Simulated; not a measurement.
# Ca2IP, PBE: a self-consistent calculation at fixed positions

Program: an electronic-structure code (development build), plane waves with its own PAW datasets. The cell is strained, with displaced atoms. It was generated, and needn't be a real material.

## Input

Lengths are in Å, energies in eV and positions fractional. Keys for the starting density, mixing and convergence are left out.

```yaml
crystal:
  lattice:
    - [4.40863, 0.090891, 0.042012]
    - [-2.125601, 3.805964, -0.017626]
    - [-2.105978, 1.245055, 7.287874]
  atoms:
    - { symbol: Ca, position: [0.193927, 0.71591, 0.699274] }
    - { symbol: Ca, position: [0.752675, 0.192984, 0.301244] }
    - { symbol: I, position: [0.04002, 0.981539, 0.029564] }
    - { symbol: P, position: [0.42662, 0.480465, 0.497296] }
kpoints:
  mp_grid: { grid: [5, 5, 3], shift: [0.0, 0.5, 0.5] }
magnetization:
  spin_polarized: false
scf:
  occupations: { method: fermi_dirac }
  lower_state_search: "off"
hamiltonian:
  pseudopotentials: { kind: paw }
  xc: pbe
basis:
  ecutwfc: 420
```

## Result

- Free energy: -11907.6822 eV per cell, -2976.9206 eV per atom (its zero depends on the PAW datasets)
- Energy extrapolated to zero smearing: -11907.6822 eV per cell
- Valence electrons: 42
- k-points at the start of the run: 38
- Spin: not polarised

Electrons near each atom are the smooth valence density's integral over a sphere (radii in Å: Ca 1.40, I 1.40, P 1.39). The spheres may overlap, only waves up to 11 Å⁻¹ are summed, and the values aren't ionic charges.

| Atom | Electrons |
|---|---|
| Ca 1 | 8.40 |
| Ca 2 | 8.43 |
| I 3 | 15.16 |
| P 4 | 4.47 |

Long-wave Fourier components of the smooth valence density, as the integral over the cell of the density times exp(-iG·r), in electrons:

| h k l | d, Å | Re | Im |
|---|---|---|---|
| 0 0 1 | 7.307 | 5.07 | -2.92 |
| 1 0 0 | 3.845 | 11.6 | -3.93 |
| 0 1 0 | 3.790 | 10.1 | 1.29 |
| 1 -1 -1 | 3.694 | 9.88 | -3.18 |
| 0 0 2 | 3.653 | 3.31 | -4.18 |
| 1 0 -1 | 3.648 | 1.59 | -1.77 |
| 0 1 1 | 3.633 | 2.40 | -3.98 |
| 1 -1 0 | 3.572 | 1.06 | -1.84 |
| 1 0 1 | 3.200 | 21.7 | -1.81 |
| 0 1 -1 | 3.148 | 22.4 | 6.39 |
| 1 -1 -2 | 3.076 | 22.7 | -0.54 |
| 0 1 2 | 2.894 | 13.5 | -1.08 |
| 1 0 -2 | 2.886 | 13.0 | 1.27 |
| 1 -1 1 | 2.876 | 12.7 | -6.41 |

This state isn't known to be the ground state.
